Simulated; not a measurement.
# Au5ZnSe, r2SCAN: a self-consistent calculation at fixed positions

Program: an electronic-structure code (development build), plane waves with its own PAW datasets. The cell is a known structure type with other elements put in, at an estimated volume, with no exact symmetry. It was generated, and needn't be a real material.

## Input

Lengths are in Å, energies in eV and positions fractional. Keys for the starting density, mixing and convergence are left out.

```yaml
crystal:
  lattice:
    - [4.28858766, -0.01241733, 0.0128014]
    - [-0.01241733, 4.2038478, -0.07478825]
    - [0.02248385, -0.13135374, 7.35609958]
  atoms:
    - { symbol: Au, position: [0.513386, 0.01138, 0.73287] }
    - { symbol: Au, position: [0.013295, 0.493558, 0.672307] }
    - { symbol: Au, position: [0.480061, 0.993736, 0.309809] }
    - { symbol: Au, position: [0.996588, 0.485904, 0.244748] }
    - { symbol: Au, position: [0.009324, 0.040116, 0.978376] }
    - { symbol: Zn, position: [0.520245, 0.4653, 0.002776] }
    - { symbol: Se, position: [0.99596, 0.005467, 0.511933] }
kpoints:
  mp_grid: { grid: [4, 4, 3], shift: [0.5, 0.0, 0.0] }
magnetization:
  spin_polarized: false
scf:
  occupations: { method: fermi_dirac, width: 0.0183 }
  lower_state_search: "off"
hamiltonian:
  pseudopotentials: { kind: paw }
  xc: r2scan
basis:
  ecutwfc: 500
```

## Result

- Free energy: -74619.5509 eV per cell, -10659.9358 eV per atom (its zero depends on the PAW datasets)
- Energy extrapolated to zero smearing: -74619.5478 eV per cell
- Valence electrons: 123
- k-points at the start of the run: 24
- Spin: not polarised

Electrons near each atom are the smooth valence density's integral over a sphere (radii in Å: Au 1.40, Zn 1.40, Se 1.40). The spheres may overlap, only waves up to 11 Å⁻¹ are summed, and the values aren't ionic charges.

| Atom | Electrons |
|---|---|
| Au 1 | 17.90 |
| Au 2 | 18.01 |
| Au 3 | 17.83 |
| Au 4 | 17.82 |
| Au 5 | 17.82 |
| Zn 6 | 11.05 |
| Se 7 | 15.43 |

Long-wave Fourier components of the smooth valence density, as its integral over the cell times exp(-iG·r), in electrons:

| h k l | d, Å | Re | Im |
|---|---|---|---|
| 0 0 1 | 7.353 | -2.20 | 2.34 |
| 1 0 0 | 4.288 | 18.0 | -0.81 |
| 0 1 0 | 4.202 | 17.5 | -8.61 |
| 1 0 1 | 3.714 | -8.56 | 1.49 |
| 0 1 -1 | 3.705 | -9.76 | -10.2 |
| 1 0 -1 | 3.695 | -5.90 | 0.77 |
| 0 0 2 | 3.676 | -10.2 | -4.28 |
| 0 1 1 | 3.593 | -7.26 | 0.35 |
| 1 -1 0 | 3.010 | -16.6 | 1.44 |
| 1 1 0 | 2.993 | -16.1 | -3.82 |
| 0 1 -2 | 2.817 | 11.3 | -19.9 |
| 1 -1 1 | 2.815 | 16.1 | 1.15 |
| 1 0 2 | 2.799 | 15.0 | -12.3 |
| 1 1 -1 | 2.793 | 22.5 | -4.83 |

This state isn't known to be the ground state.
